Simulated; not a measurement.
# Cr4Mo2C4, a composed functional: a self-consistent calculation at fixed positions

Program: an electronic-structure code (development build), plane waves with its own PAW datasets. The cell is a known structure type with other elements put in, at an estimated volume. It was generated, and needn't be a real material.

## Input

Lengths are in Å, energies in eV and positions fractional. Keys for the starting density, mixing and convergence are left out.

```yaml
crystal:
  lattice:
    - [2.859284, 0.0, 0.0]
    - [1.429642, -4.650595, 0.0]
    - [0.0, 0.0, -7.011959]
  atoms:
    - { symbol: Cr, position: [0.142, 0.716, 0.931] }
    - { symbol: Cr, position: [0.858, 0.284, 0.431] }
    - { symbol: Cr, position: [0.858, 0.284, 0.069] }
    - { symbol: Cr, position: [0.142, 0.716, 0.569] }
    - { symbol: Mo, position: [0.406, 0.188, 0.75] }
    - { symbol: Mo, position: [0.594, 0.812, 0.25] }
    - { symbol: C, position: [0.755, 0.49, 0.75] }
    - { symbol: C, position: [0.245, 0.51, 0.25] }
    - { symbol: C, position: [0.5, 0.0, 0.0] }
    - { symbol: C, position: [0.5, 0.0, 0.5] }
kpoints:
  mp_grid: { grid: [7, 4, 3], shift: [0.5, 0.5, 0.5] }
magnetization:
  spin_polarized: false
scf:
  occupations: { method: fermi_dirac }
  lower_state_search: "off"
hamiltonian:
  pseudopotentials: { kind: paw }
  xc:
    exchange: { pbe: { weight: 1.0, kappa: 0.628, mu: 0.1141 } }
    correlation: { pbe: { weight: 1.0, beta: 0.0766 } }
basis:
  ecutwfc: 420
```

## Result

- Free energy: -24095.2420 eV per cell, -2409.5242 eV per atom (its zero depends on the PAW datasets)
- Energy extrapolated to zero smearing: -24095.1282 eV per cell
- Valence electrons: 100
- k-points at the start of the run: 28
- Spin: not polarised

Electrons near each atom are the smooth valence density's integral over a sphere (radii in Å: Cr 1.40, Mo 1.40, C 1.06). The spheres may overlap, only waves up to 11 Å⁻¹ are summed, and the values aren't ionic charges.

| Atom | Electrons |
|---|---|
| Cr 1 | 14.28 |
| Cr 2 | 14.28 |
| Cr 3 | 14.28 |
| Cr 4 | 14.28 |
| Mo 5 | 13.80 |
| Mo 6 | 13.80 |
| C 7 | 4.04 |
| C 8 | 4.04 |
| C 9 | 4.37 |
| C 10 | 4.37 |

Long-wave Fourier components of the smooth valence density, as its integral over the cell times exp(-iG·r), in electrons:

| h k l | d, Å | Re | Im |
|---|---|---|---|
| 0 1 0 | 4.651 | -1.67 | 0.00 |
| 0 1 1 | 3.876 | 0.36 | 0.00 |
| 0 1 -1 | 3.876 | -0.36 | 0.00 |
| 0 0 2 | 3.506 | 8.88 | 0.00 |
| 0 1 2 | 2.800 | -1.74 | 0.00 |
| 0 1 -2 | 2.800 | -1.74 | 0.00 |
| 1 0 0 | 2.733 | 6.41 | 0.00 |
| 1 1 0 | 2.733 | 6.41 | 0.00 |
| 1 0 1 | 2.546 | 14.2 | 0.00 |
| 1 0 -1 | 2.546 | -14.2 | 0.00 |
| 1 1 1 | 2.546 | -14.2 | 0.00 |
| 1 1 -1 | 2.546 | 14.2 | 0.00 |
| 0 2 0 | 2.325 | -29.4 | 0.00 |
| 0 2 1 | 2.207 | 11.8 | 0.00 |

This state isn't known to be the ground state.
